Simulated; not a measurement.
# Sr7O8, PBE +U: a self-consistent calculation at fixed positions

Program: an electronic-structure code (development build), plane waves with its own PAW datasets. The cell is a crystal's, with a point defect. It was generated, and needn't be a real material.

## Input

Lengths are in Å, energies in eV and positions fractional. Keys for the starting density, mixing and convergence are left out.

```yaml
crystal:
  lattice:
    - [0.0, 5.2215935, 5.2215935]
    - [5.2215935, 0.0, 5.2215935]
    - [5.2215935, 5.2215935, 0.0]
  atoms:
    - { symbol: Sr, position: [0.0, 0.0, 0.5] }
    - { symbol: Sr, position: [0.0, 0.5, 0.0] }
    - { symbol: Sr, position: [0.0, 0.5, 0.5] }
    - { symbol: Sr, position: [0.5, 0.0, 0.0] }
    - { symbol: Sr, position: [0.5, 0.0, 0.5] }
    - { symbol: Sr, position: [0.5, 0.5, 0.0] }
    - { symbol: Sr, position: [0.5, 0.5, 0.5] }
    - { symbol: O, position: [0.25, 0.25, 0.25] }
    - { symbol: O, position: [0.25, 0.25, 0.75] }
    - { symbol: O, position: [0.25, 0.75, 0.25] }
    - { symbol: O, position: [0.25, 0.75, 0.75], spin: 1.0 }
    - { symbol: O, position: [0.75, 0.25, 0.25], spin: 1.0 }
    - { symbol: O, position: [0.75, 0.25, 0.75] }
    - { symbol: O, position: [0.75, 0.75, 0.25] }
    - { symbol: O, position: [0.75, 0.75, 0.75] }
kpoints:
  mp_grid: { grid: [3, 3, 3], shift: [0.0, 0.0, 0.0] }
magnetization:
  spin_polarized: true
scf:
  occupations: { method: fermi_dirac }
hamiltonian:
  pseudopotentials: { kind: paw }
  xc: pbe
  hubbard:
    projectors: all-electron-ortho-atomic
    sites: [{ species: O, l: p, u_eff: 7.94 }]
basis:
  ecutwfc: 420
```

## Result

- Free energy: -29350.2799 eV per cell, -1956.6853 eV per atom (its zero depends on the PAW datasets)
- Energy extrapolated to zero smearing: -29350.2799 eV per cell
- Valence electrons: 118
- k-points at the start of the run: 6
- Spin: collinear
- Total spin moment of the cell: about 2.0 μB

Electrons near each atom are the smooth valence density's integral over a sphere (radii in Å: Sr 1.40, O 0.95). The spheres may overlap, only waves up to 11 Å⁻¹ are summed, and the values aren't ionic charges. The spin moments are the program's own, from other spheres that don't overlap.

| Atom | Electrons | Spin moment, μB |
|---|---|---|
| Sr 1 | 8.05 | 0.00 |
| Sr 2 | 8.05 | 0.00 |
| Sr 3 | 8.07 | 0.00 |
| Sr 4 | 8.07 | 0.00 |
| Sr 5 | 8.05 | 0.00 |
| Sr 6 | 8.05 | 0.00 |
| Sr 7 | 8.07 | 0.02 |
| O 8 | 5.72 | 0.00 |
| O 9 | 5.68 | 0.01 |
| O 10 | 5.68 | 0.01 |
| O 11 | 5.46 | 0.90 |
| O 12 | 5.46 | 0.90 |
| O 13 | 5.68 | 0.01 |
| O 14 | 5.68 | 0.01 |
| O 15 | 5.72 | 0.00 |

Long-wave Fourier components of the smooth valence density, as its integral over the cell times exp(-iG·r), in electrons:

| h k l | d, Å | Re | Im |
|---|---|---|---|
| 0 0 1 | 6.029 | -7.65 | 0.00 |
| 0 1 0 | 6.029 | -7.65 | 0.00 |
| 1 0 0 | 6.029 | -7.65 | 0.00 |
| 1 1 1 | 6.029 | -7.65 | 0.00 |
| 0 1 1 | 5.222 | -6.20 | 0.00 |
| 1 0 1 | 5.222 | -8.05 | 0.00 |
| 1 1 0 | 5.222 | -8.05 | 0.00 |
| 0 1 -1 | 3.692 | -6.51 | 0.00 |
| 1 0 -1 | 3.692 | -5.11 | 0.00 |
| 1 1 2 | 3.692 | -5.11 | 0.00 |
| 1 -1 0 | 3.692 | -5.11 | 0.00 |
| 1 2 1 | 3.692 | -5.11 | 0.00 |
| 2 1 1 | 3.692 | -6.51 | 0.00 |
| 0 1 2 | 3.149 | -4.90 | 0.00 |

This state isn't known to be the ground state.
